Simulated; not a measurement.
# KCd2Pb2, PBE: a self-consistent calculation at fixed positions

Program: an electronic-structure code (development build), plane waves with its own PAW datasets. The cell is a known structure type with other elements put in, at an estimated volume. It was generated, and needn't be a real material.

## Input

Lengths are in Å, energies in eV and positions fractional. Keys for the starting density, mixing and convergence are left out.

```yaml
crystal:
  lattice:
    - [2.42561, 4.201275, 0.0]
    - [-2.42561, 4.201275, 0.0]
    - [0.0, 0.0, 8.058237]
  atoms:
    - { symbol: K, position: [0.0, 0.0, 0.0] }
    - { symbol: Cd, position: [0.3333, 0.3334, 0.6308] }
    - { symbol: Cd, position: [0.6667, 0.6666, 0.3692] }
    - { symbol: Pb, position: [0.3333, 0.3334, 0.2508] }
    - { symbol: Pb, position: [0.6667, 0.6666, 0.7492] }
kpoints:
  mp_grid: { grid: [4, 4, 3], shift: [0.0, 0.0, 0.5] }
magnetization:
  spin_polarized: false
scf:
  occupations: { method: fermi_dirac, width: 0.0113 }
  lower_state_search: "off"
hamiltonian:
  pseudopotentials: { kind: paw }
  xc: pbe
basis:
  ecutwfc: 420
```

## Result

- Free energy: -41859.0319 eV per cell, -8371.8064 eV per atom (its zero depends on the PAW datasets)
- Energy extrapolated to zero smearing: -41859.0306 eV per cell
- Valence electrons: 77
- k-points at the start of the run: 17
- Spin: not polarised

Electrons near each atom are the smooth valence density's integral over a sphere (radii in Å: K 1.40, Cd 1.40, Pb 1.40). The spheres may overlap, only waves up to 11 Å⁻¹ are summed, and the values aren't ionic charges.

| Atom | Electrons |
|---|---|
| K 1 | 7.87 |
| Cd 2 | 18.70 |
| Cd 3 | 18.70 |
| Pb 4 | 12.06 |
| Pb 5 | 12.06 |

Long-wave Fourier components of the smooth valence density, as its integral over the cell times exp(-iG·r), in electrons:

| h k l | d, Å | Re | Im |
|---|---|---|---|
| 0 0 1 | 8.058 | -17.6 | 0.00 |
| 0 1 0 | 4.201 | -19.6 | 0.00 |
| 1 0 0 | 4.201 | -19.5 | 0.00 |
| 1 1 0 | 4.201 | -19.5 | 0.00 |
| 0 0 2 | 4.029 | -15.3 | 0.00 |
| 0 1 1 | 3.725 | 19.9 | 0.00 |
| 0 1 -1 | 3.725 | 12.7 | 0.00 |
| 1 0 1 | 3.725 | 19.9 | 0.00 |
| 1 0 -1 | 3.725 | 12.7 | 0.00 |
| 1 1 1 | 3.725 | 12.7 | 0.00 |
| 1 1 -1 | 3.725 | 19.9 | 0.00 |
| 0 1 2 | 2.908 | -9.49 | 0.00 |
| 0 1 -2 | 2.908 | 35.7 | 0.00 |
| 1 0 2 | 2.908 | -9.51 | 0.00 |

This state isn't known to be the ground state.
